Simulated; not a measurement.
# Na4I4, r2SCAN: a self-consistent calculation at fixed positions

Program: an electronic-structure code (development build), plane waves with its own PAW datasets. The cell is strained, with displaced atoms. It was generated, and needn't be a real material.

## Input

Lengths are in Å, energies in eV and positions fractional. Keys for the starting density, mixing and convergence are left out.

```yaml
crystal:
  lattice:
    - [-3.059452, 3.080743, 6.430312]
    - [3.091942, -3.11956, 6.465966]
    - [3.278017, 3.302471, -0.001582]
  atoms:
    - { symbol: Na, position: [0.000522, 0.029723, 0.010949] }
    - { symbol: Na, position: [0.009122, 0.497171, 0.520314] }
    - { symbol: Na, position: [0.530896, 0.987068, 0.502258] }
    - { symbol: Na, position: [0.506936, 0.49495, 0.006056] }
    - { symbol: I, position: [0.260452, 0.235303, 0.982508] }
    - { symbol: I, position: [0.240854, 0.743286, 0.458903] }
    - { symbol: I, position: [0.757066, 0.257698, 0.457762] }
    - { symbol: I, position: [0.756046, 0.735702, 0.972496] }
kpoints:
  mp_grid: { grid: [3, 3, 4], shift: [0.0, 0.0, 0.0] }
magnetization:
  spin_polarized: false
scf:
  occupations: { method: gaussian, width: 0.0225 }
  lower_state_search: "off"
hamiltonian:
  pseudopotentials: { kind: paw }
  xc: r2scan
basis:
  ecutwfc: 500
```

## Result

- Free energy: -36078.1721 eV per cell, -4509.7715 eV per atom (its zero depends on the PAW datasets)
- Energy extrapolated to zero smearing: -36078.1721 eV per cell
- Valence electrons: 104
- k-points at the start of the run: 19
- Spin: not polarised

Electrons near each atom are the smooth valence density's integral over a sphere (radii in Å: Na 1.40, I 1.40). The spheres may overlap, only waves up to 11 Å⁻¹ are summed, and the values aren't ionic charges.

| Atom | Electrons |
|---|---|
| Na 1 | 8.23 |
| Na 2 | 8.21 |
| Na 3 | 8.19 |
| Na 4 | 8.21 |
| I 5 | 15.17 |
| I 6 | 15.16 |
| I 7 | 15.18 |
| I 8 | 15.17 |

Long-wave Fourier components of the smooth valence density, as its integral over the cell times exp(-iG·r), in electrons:

| h k l | d, Å | Re | Im |
|---|---|---|---|
| 0 1 0 | 7.258 | -1.54 | -1.23 |
| 1 0 0 | 7.205 | 1.30 | 1.44 |
| 1 1 0 | 6.448 | -0.20 | -1.48 |
| 0 0 1 | 4.653 | 0.68 | -2.94 |
| 1 -1 0 | 4.367 | -0.11 | -0.57 |
| 0 1 -1 | 3.929 | 1.92 | -1.36 |
| 1 0 1 | 3.919 | -2.28 | -0.51 |
| 0 1 1 | 3.905 | 0.00 | -2.98 |
| 1 0 -1 | 3.898 | -1.00 | -1.04 |
| 1 2 0 | 3.869 | -3.69 | -2.72 |
| 2 1 0 | 3.845 | 3.80 | -2.45 |
| 1 1 -1 | 3.774 | -18.6 | 7.89 |
| 1 1 1 | 3.772 | -18.6 | -15.0 |
| 0 2 0 | 3.629 | -18.7 | -4.88 |

This state isn't known to be the ground state.
